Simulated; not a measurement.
# Te4ZrC2, a composed functional: a self-consistent calculation at fixed positions

Program: an electronic-structure code (development build), plane waves with its own PAW datasets. The cell is a known structure type with other elements put in, at an estimated volume, with no exact symmetry. It was generated, and needn't be a real material.

## Input

Lengths are in Å, energies in eV and positions fractional. Keys for the starting density, mixing and convergence are left out.

```yaml
crystal:
  lattice:
    - [0.09180292, 5.97883017, -0.07622816]
    - [5.96594854, 0.09180292, -0.09266143]
    - [3.12298527, 3.11273646, -6.11407916]
  atoms:
    - { symbol: Te, position: [0.403268, 0.381454, 0.735058] }
    - { symbol: Te, position: [0.605418, 0.113271, 0.25935] }
    - { symbol: Te, position: [0.882702, 0.878004, 0.773387] }
    - { symbol: Te, position: [0.138871, 0.642174, 0.230128] }
    - { symbol: Zr, position: [0.973963, 0.979172, 0.031764] }
    - { symbol: C, position: [0.771, 0.254909, 0.485201] }
    - { symbol: C, position: [0.512881, 0.535241, 0.982849] }
kpoints:
  mp_grid: { grid: [4, 4, 3], shift: [0.5, 0.0, 0.0] }
magnetization:
  spin_polarized: false
scf:
  occupations: { method: methfessel_paxton, width: 0.0106 }
  lower_state_search: "off"
hamiltonian:
  pseudopotentials: { kind: paw }
  xc: { exchange: { slater: 0.79, pbe: 0.21 }, correlation: pbe }
basis:
  ecutwfc: 420
```

## Result

- Free energy: -31784.6001 eV per cell, -4540.6572 eV per atom (its zero depends on the PAW datasets)
- Energy extrapolated to zero smearing: -31784.6001 eV per cell
- Valence electrons: 84
- k-points at the start of the run: 24
- Spin: not polarised

Electrons near each atom are the smooth valence density's integral over a sphere (radii in Å: Te 1.40, Zr 1.40, C 1.06). The spheres may overlap, only waves up to 11 Å⁻¹ are summed, and the values aren't ionic charges.

| Atom | Electrons |
|---|---|
| Te 1 | 13.94 |
| Te 2 | 14.09 |
| Te 3 | 14.09 |
| Te 4 | 14.18 |
| Zr 5 | 10.52 |
| C 6 | 3.04 |
| C 7 | 3.08 |

Long-wave Fourier components of the smooth valence density, as its integral over the cell times exp(-iG·r), in electrons:

| h k l | d, Å | Re | Im |
|---|---|---|---|
| 0 0 1 | 6.026 | 11.2 | -1.96 |
| 0 1 1 | 5.410 | 7.96 | 4.92 |
| 1 0 1 | 5.407 | 6.83 | -2.55 |
| 1 0 0 | 5.301 | 3.32 | 4.34 |
| 0 1 0 | 5.280 | 7.41 | 0.54 |
| 1 1 1 | 4.285 | 8.32 | 5.26 |
| 1 -1 0 | 4.158 | 7.79 | -1.86 |
| 1 1 2 | 3.560 | 9.45 | -42.8 |
| 1 -1 -1 | 3.429 | 10.4 | -40.0 |
| 1 1 0 | 3.429 | 14.3 | 41.8 |
| 1 -1 1 | 3.416 | 12.4 | 40.5 |
| 0 1 2 | 3.380 | 2.76 | 0.90 |
| 1 0 2 | 3.373 | 0.87 | 2.13 |
| 1 0 -1 | 3.296 | 8.89 | 0.15 |

This state isn't known to be the ground state.
